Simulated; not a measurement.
# HfLi2F6, r2SCAN: a self-consistent calculation at fixed positions

Program: an electronic-structure code (development build), plane waves with its own PAW datasets. The cell is strained, with displaced atoms. It was generated, and needn't be a real material.

## Input

Lengths are in Å, energies in eV and positions fractional. Keys for the starting density, mixing and convergence are left out.

```yaml
crystal:
  lattice:
    - [2.447492, 4.232715, 0.030032]
    - [-2.401412, 4.206111, 0.025694]
    - [0.004051, 0.03004, 4.636261]
  atoms:
    - { symbol: Hf, position: [0.990962, 0.062125, 0.941662] }
    - { symbol: Li, position: [0.387837, 0.296857, 0.489659] }
    - { symbol: Li, position: [0.649584, 0.659038, 0.538233] }
    - { symbol: F, position: [0.025091, 0.300463, 0.309525] }
    - { symbol: F, position: [0.734721, 0.987361, 0.23234] }
    - { symbol: F, position: [0.281148, 0.703013, 0.298837] }
    - { symbol: F, position: [0.646883, 0.320171, 0.718177] }
    - { symbol: F, position: [0.374677, 0.008275, 0.737306] }
    - { symbol: F, position: [0.999882, 0.681184, 0.739381] }
kpoints:
  mp_grid: { grid: [4, 4, 4], shift: [0.0, 0.0, 0.5] }
magnetization:
  spin_polarized: false
scf:
  occupations: { method: fermi_dirac }
  lower_state_search: "off"
hamiltonian:
  pseudopotentials: { kind: paw }
  xc: r2scan
basis:
  ecutwfc: 500
```

## Result

- Free energy: -21015.7200 eV per cell, -2335.0800 eV per atom (its zero depends on the PAW datasets)
- Energy extrapolated to zero smearing: -21015.7200 eV per cell
- Valence electrons: 74
- k-points at the start of the run: 32
- Spin: not polarised

Electrons near each atom are the smooth valence density's integral over a sphere (radii in Å: Hf 1.40, Li 1.40, F 0.96). The spheres may overlap, only waves up to 11 Å⁻¹ are summed, and the values aren't ionic charges.

| Atom | Electrons |
|---|---|
| Hf 1 | 24.44 |
| Li 2 | 4.55 |
| Li 3 | 3.96 |
| F 4 | 6.77 |
| F 5 | 6.80 |
| F 6 | 6.75 |
| F 7 | 6.90 |
| F 8 | 6.83 |
| F 9 | 6.77 |

Long-wave Fourier components of the smooth valence density, as its integral over the cell times exp(-iG·r), in electrons:

| h k l | d, Å | Re | Im |
|---|---|---|---|
| 0 0 1 | 4.636 | 9.45 | 8.31 |
| 1 0 0 | 4.224 | 19.9 | 1.07 |
| 1 1 0 | 4.219 | 18.8 | -2.63 |
| 0 1 0 | 4.184 | 20.5 | -7.63 |
| 1 1 1 | 3.141 | 17.1 | -0.63 |
| 1 0 1 | 3.135 | 16.1 | 3.65 |
| 0 1 1 | 3.114 | 21.4 | -0.72 |
| 1 0 -1 | 3.110 | 19.6 | 1.86 |
| 1 1 -1 | 3.100 | 13.9 | -6.05 |
| 0 1 -1 | 3.098 | 16.0 | -9.13 |
| 2 1 0 | 2.445 | 4.00 | -1.93 |
| 1 -1 0 | 2.424 | 3.92 | 5.24 |
| 1 2 0 | 2.421 | 0.02 | -8.23 |
| 0 0 2 | 2.318 | -11.6 | 10.6 |

This state isn't known to be the ground state.
